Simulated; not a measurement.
# N2Br2H8, r2SCAN: a self-consistent calculation at fixed positions

Program: an electronic-structure code (development build), plane waves with its own PAW datasets. The cell is a slab in vacuum. It was generated, and needn't be a real material.

## Input

Lengths are in Å, energies in eV and positions fractional. Keys for the starting density, mixing and convergence are left out.

```yaml
crystal:
  lattice:
    - [5.872336, 0.0, 0.0]
    - [0.18192, -5.852519, 0.0]
    - [0.0, 0.0, 19.90128713]
  atoms:
    - { symbol: "N", position: [0.003275, 0.027573, 0.54218317] }
    - { symbol: "N", position: [0.478928, 0.519509, 0.5344377] }
    - { symbol: Br, position: [0.503778, 0.008439, 0.42710805] }
    - { symbol: Br, position: [0.000212, 0.497032, 0.4453417] }
    - { symbol: H, position: [0.14818, 0.003118, 0.56871968] }
    - { symbol: H, position: [0.482566, 0.373754, 0.5725825] }
    - { symbol: H, position: [0.840366, 0.026182, 0.57289195] }
    - { symbol: H, position: [0.47671, 0.661337, 0.5636647] }
    - { symbol: H, position: [0.345869, 0.516624, 0.51222486] }
    - { symbol: H, position: [0.979247, 0.860611, 0.50311994] }
    - { symbol: H, position: [0.644782, 0.500119, 0.50564314] }
    - { symbol: H, position: [0.997786, 0.153011, 0.50055245] }
kpoints:
  mp_grid: { grid: [3, 3, 1], shift: [0.0, 0.0, 0.0] }
magnetization:
  spin_polarized: false
scf:
  occupations: { method: fermi_dirac }
  lower_state_search: "off"
hamiltonian:
  pseudopotentials: { kind: paw }
  xc: r2scan
efield:
  axis: 3
  dipole_correction: true
basis:
  ecutwfc: 500
```

## Result

- Free energy: -6484.5660 eV per cell, -540.3805 eV per atom (its zero depends on the PAW datasets)
- Energy extrapolated to zero smearing: -6484.5446 eV per cell
- Valence electrons: 32
- k-points at the start of the run: 5
- Spin: not polarised

Electrons near each atom are the smooth valence density's integral over a sphere (radii in Å: N 1.02, Br 1.40, H 0.66). The spheres may overlap, only waves up to 11 Å⁻¹ are summed, and the values aren't ionic charges.

| Atom | Electrons |
|---|---|
| N 1 | 5.34 |
| N 2 | 5.59 |
| Br 3 | 5.96 |
| Br 4 | 6.02 |
| H 5 | 0.96 |
| H 6 | 0.76 |
| H 7 | 0.76 |
| H 8 | 0.96 |
| H 9 | 1.20 |
| H 10 | 0.59 |
| H 11 | 0.72 |
| H 12 | 0.76 |

Long-wave Fourier components of the smooth valence density, as its integral over the cell times exp(-iG·r), in electrons:

| h k l | d, Å | Re | Im |
|---|---|---|---|
| 0 0 1 | 19.901 | -29.7 | -1.52 |
| 0 0 2 | 9.951 | 23.6 | 2.19 |
| 0 0 3 | 6.634 | -15.5 | -1.52 |
| 1 0 0 | 5.870 | -0.02 | -0.63 |
| 0 1 0 | 5.853 | 0.01 | -0.64 |
| 1 0 1 | 5.630 | 0.06 | 1.23 |
| 1 0 -1 | 5.630 | -0.51 | 0.01 |
| 0 1 1 | 5.615 | 0.32 | 0.31 |
| 0 1 -1 | 5.615 | 0.38 | 0.80 |
| 1 0 2 | 5.056 | 0.30 | -1.44 |
| 1 0 -2 | 5.056 | 1.35 | 0.28 |
| 0 1 2 | 5.045 | -1.20 | -0.10 |
| 0 1 -2 | 5.045 | -1.31 | -0.60 |
| 0 0 4 | 4.975 | 7.34 | -0.32 |

This state isn't known to be the ground state.
